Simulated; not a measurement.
# KEu2NiO5, PBE: a self-consistent calculation at fixed positions

Program: an electronic-structure code (development build), plane waves with its own PAW datasets. The cell is a known structure type with other elements put in, then strained and with its atoms displaced. It was generated, and needn't be a real material.

## Input

Lengths are in Å, energies in eV and positions fractional. Keys for the starting density, mixing and convergence are left out.

```yaml
crystal:
  lattice:
    - [-0.095476, 6.088933, 0.074791]
    - [3.668152, -0.062001, -0.035392]
    - [1.839924, 2.939931, -6.016416]
  atoms:
    - { symbol: K, position: [0.016462, 0.979253, 0.998944] }
    - { symbol: Eu, position: [0.716323, 0.207176, 0.600146] }
    - { symbol: Eu, position: [0.305341, 0.792111, 0.391992] }
    - { symbol: Ni, position: [0.484554, 0.450346, 0.029581] }
    - { symbol: O, position: [0.138034, 0.352542, 0.287253] }
    - { symbol: O, position: [0.567981, 0.367617, 0.311486] }
    - { symbol: O, position: [0.8551, 0.634025, 0.707494] }
    - { symbol: O, position: [0.436349, 0.630635, 0.690943] }
    - { symbol: O, position: [0.508584, 0.973753, 0.992764] }
kpoints:
  mp_grid: { grid: [4, 5, 3], shift: [0.0, 0.0, 0.0] }
magnetization:
  spin_polarized: false
scf:
  occupations: { method: fermi_dirac }
  lower_state_search: "off"
hamiltonian:
  pseudopotentials: { kind: paw }
  xc: pbe
basis:
  ecutwfc: 420
```

## Result

- Free energy: -27741.7227 eV per cell, -3082.4136 eV per atom (its zero depends on the PAW datasets)
- Energy extrapolated to zero smearing: -27740.9943 eV per cell
- Valence electrons: 91
- k-points at the start of the run: 31
- Spin: not polarised

Electrons near each atom are the smooth valence density's integral over a sphere (radii in Å: K 1.40, Eu 1.40, Ni 1.38, O 0.95). The spheres may overlap, only waves up to 11 Å⁻¹ are summed, and the values aren't ionic charges.

| Atom | Electrons |
|---|---|
| K 1 | 7.83 |
| Eu 2 | 14.85 |
| Eu 3 | 14.85 |
| Ni 4 | 18.07 |
| O 5 | 5.61 |
| O 6 | 5.60 |
| O 7 | 5.60 |
| O 8 | 5.55 |
| O 9 | 5.71 |

Long-wave Fourier components of the smooth valence density, as its integral over the cell times exp(-iG·r), in electrons:

| h k l | d, Å | Re | Im |
|---|---|---|---|
| 0 0 1 | 6.034 | -0.24 | -3.29 |
| 1 0 0 | 5.487 | -25.4 | -1.23 |
| 1 0 1 | 5.382 | -26.7 | 0.66 |
| 0 1 1 | 3.526 | -5.72 | -0.14 |
| 0 1 0 | 3.491 | -10.4 | -3.14 |
| 1 0 -1 | 3.393 | 9.64 | -5.67 |
| 1 0 2 | 3.319 | 7.13 | 2.64 |
| 1 -1 0 | 3.186 | -1.14 | -1.87 |
| 1 1 1 | 3.096 | -3.06 | 3.48 |
| 2 0 1 | 3.043 | 25.5 | -3.54 |
| 0 0 2 | 3.017 | 12.6 | -4.37 |
| 1 -1 -1 | 2.851 | 25.9 | -1.50 |
| 1 -1 1 | 2.785 | 25.8 | -5.87 |
| 1 1 2 | 2.758 | 25.7 | 0.53 |

This state isn't known to be the ground state.
